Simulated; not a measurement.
# Te6MoAu, HSE06: a self-consistent calculation at fixed positions

Program: an electronic-structure code (development build), plane waves with its own PAW datasets. The cell is a known structure type with other elements put in, at an estimated volume. It was generated, and needn't be a real material.

## Input

Lengths are in Å, energies in eV and positions fractional. Keys for the starting density, mixing and convergence are left out.

```yaml
crystal:
  lattice:
    - [0.0, 5.334477, 5.334477]
    - [5.334477, 0.0, 5.334477]
    - [5.334477, 5.334477, 0.0]
  atoms:
    - { symbol: Te, position: [0.788, 0.212, 0.212] }
    - { symbol: Te, position: [0.212, 0.788, 0.212] }
    - { symbol: Te, position: [0.212, 0.788, 0.788] }
    - { symbol: Te, position: [0.788, 0.212, 0.788] }
    - { symbol: Te, position: [0.212, 0.212, 0.788] }
    - { symbol: Te, position: [0.788, 0.788, 0.212] }
    - { symbol: Mo, position: [0.0, 0.0, 0.0] }
    - { symbol: Au, position: [0.5, 0.5, 0.5] }
kpoints:
  mp_grid: { grid: [2, 2, 2], shift: [0, 0, 0] }
magnetization:
  spin_polarized: false
scf:
  occupations: { method: fermi_dirac }
hamiltonian:
  pseudopotentials: { kind: paw }
  xc: hse06
basis:
  ecutwfc: 420
```

## Result

The hybrid ran on the mesh above. Its free energy and density were then corrected to a 3×3×3 mesh, by adding the change that a PBE run showed between the two meshes.

- Free energy: -60001.1007 eV per cell, -7500.1376 eV per atom (its zero depends on the PAW datasets)
- Valence electrons: 129
- k-points at the start of the run: 3
- Spin: not polarised

Electrons near each atom are the smooth valence density's integral over a sphere (radii in Å: Te 1.40, Mo 1.40, Au 1.40). The spheres may overlap, only waves up to 11 Å⁻¹ are summed, and the values aren't ionic charges.

| Atom | Electrons |
|---|---|
| Te 1 | 14.28 |
| Te 2 | 14.28 |
| Te 3 | 14.28 |
| Te 4 | 14.28 |
| Te 5 | 14.28 |
| Te 6 | 14.28 |
| Mo 7 | 14.75 |
| Au 8 | 17.62 |

Long-wave Fourier components of the smooth valence density, as its integral over the cell times exp(-iG·r), in electrons:

| h k l | d, Å | Re | Im |
|---|---|---|---|
| 0 0 1 | 6.160 | 14.8 | 0.00 |
| 0 1 0 | 6.160 | 14.8 | 0.00 |
| 1 0 0 | 6.160 | 14.8 | 0.00 |
| 1 1 1 | 6.160 | 14.8 | 0.00 |
| 0 1 1 | 5.335 | 56.7 | 0.00 |
| 1 0 1 | 5.335 | 56.7 | 0.00 |
| 1 1 0 | 5.335 | 56.7 | 0.00 |
| 0 1 -1 | 3.772 | 6.21 | 0.00 |
| 1 0 -1 | 3.772 | 6.21 | 0.00 |
| 1 1 2 | 3.772 | 6.21 | 0.00 |
| 1 2 1 | 3.772 | 6.21 | 0.00 |
| 1 -1 0 | 3.772 | 6.21 | 0.00 |
| 2 1 1 | 3.772 | 6.21 | 0.00 |
| 0 1 2 | 3.217 | -7.57 | 0.00 |

This state isn't known to be the ground state.
